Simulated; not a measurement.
# Hf2Gd2, r2SCAN +U: a self-consistent calculation at fixed positions

Program: an electronic-structure code (development build), plane waves with its own PAW datasets. The cell is a known structure type with other elements put in, at an estimated volume. It was generated, and needn't be a real material.

## Input

Lengths are in Å, energies in eV and positions fractional. Keys for the starting density, mixing and convergence are left out.

```yaml
crystal:
  lattice:
    - [2.81130764, 2.81130764, 5.62261528]
    - [-2.81130764, 2.81130764, 0.0]
    - [2.81130764, 2.81130764, 0.0]
  atoms:
    - { symbol: Hf, position: [0.0, 0.5, 0.5] }
    - { symbol: Hf, position: [0.5, 0.0, 0.5] }
    - { symbol: Gd, position: [0.0, 0.0, 0.0] }
    - { symbol: Gd, position: [0.5, 0.5, 0.0] }
kpoints:
  mp_grid: { grid: [3, 5, 6], shift: [0.0, 0.5, 0.0] }
magnetization:
  spin_polarized: true
scf:
  occupations: { method: gaussian, width: 0.0757 }
hamiltonian:
  pseudopotentials: { kind: paw }
  xc: r2scan
  hubbard:
    projectors: all-electron-ortho-atomic
    sites: [{ species: Gd, l: f, u_eff: 5.3 }]
basis:
  ecutwfc: 500
```

## Result

- Free energy: -50152.2017 eV per cell, -12538.0504 eV per atom (its zero depends on the PAW datasets)
- Energy extrapolated to zero smearing: -50152.1960 eV per cell
- Valence electrons: 88
- k-points at the start of the run: 46 (the crystal's symmetry wasn't imposed)
- Spin: collinear
- Total spin moment of the cell: about 17.3 μB

Electrons near each atom are the smooth valence density's integral over a sphere (radii in Å: Hf 1.40, Gd 1.40). The spheres may overlap, only waves up to 11 Å⁻¹ are summed, and the values aren't ionic charges. The spin moments are the program's own, from other spheres that don't overlap.

| Atom | Electrons | Spin moment, μB |
|---|---|---|
| Hf 1 | 24.27 | 0.56 |
| Hf 2 | 24.27 | 0.56 |
| Gd 3 | 16.30 | 7.40 |
| Gd 4 | 16.30 | 7.40 |

Long-wave Fourier components of the smooth valence density, as its integral over the cell times exp(-iG·r), in electrons:

| h k l | d, Å | Re | Im |
|---|---|---|---|
| 2 0 1 | 3.246 | -14.3 | 0.00 |
| 0 0 1 | 3.246 | -14.3 | 0.00 |
| 1 1 0 | 3.246 | -14.3 | 0.00 |
| 1 -1 0 | 3.246 | -14.3 | 0.00 |
| 1 1 1 | 2.811 | 52.7 | 0.00 |
| 1 -1 1 | 2.811 | 52.7 | 0.00 |
| 2 0 0 | 2.811 | 52.7 | 0.00 |
| 0 2 0 | 1.988 | 37.0 | 0.00 |
| 1 1 -1 | 1.988 | 37.0 | 0.00 |
| 1 -1 -1 | 1.988 | 37.0 | 0.00 |
| 2 0 2 | 1.988 | 37.0 | 0.00 |
| 3 1 1 | 1.988 | 37.0 | 0.00 |
| 3 -1 1 | 1.988 | 37.0 | 0.00 |
| 3 1 2 | 1.695 | -9.97 | 0.00 |

This state isn't known to be the ground state.
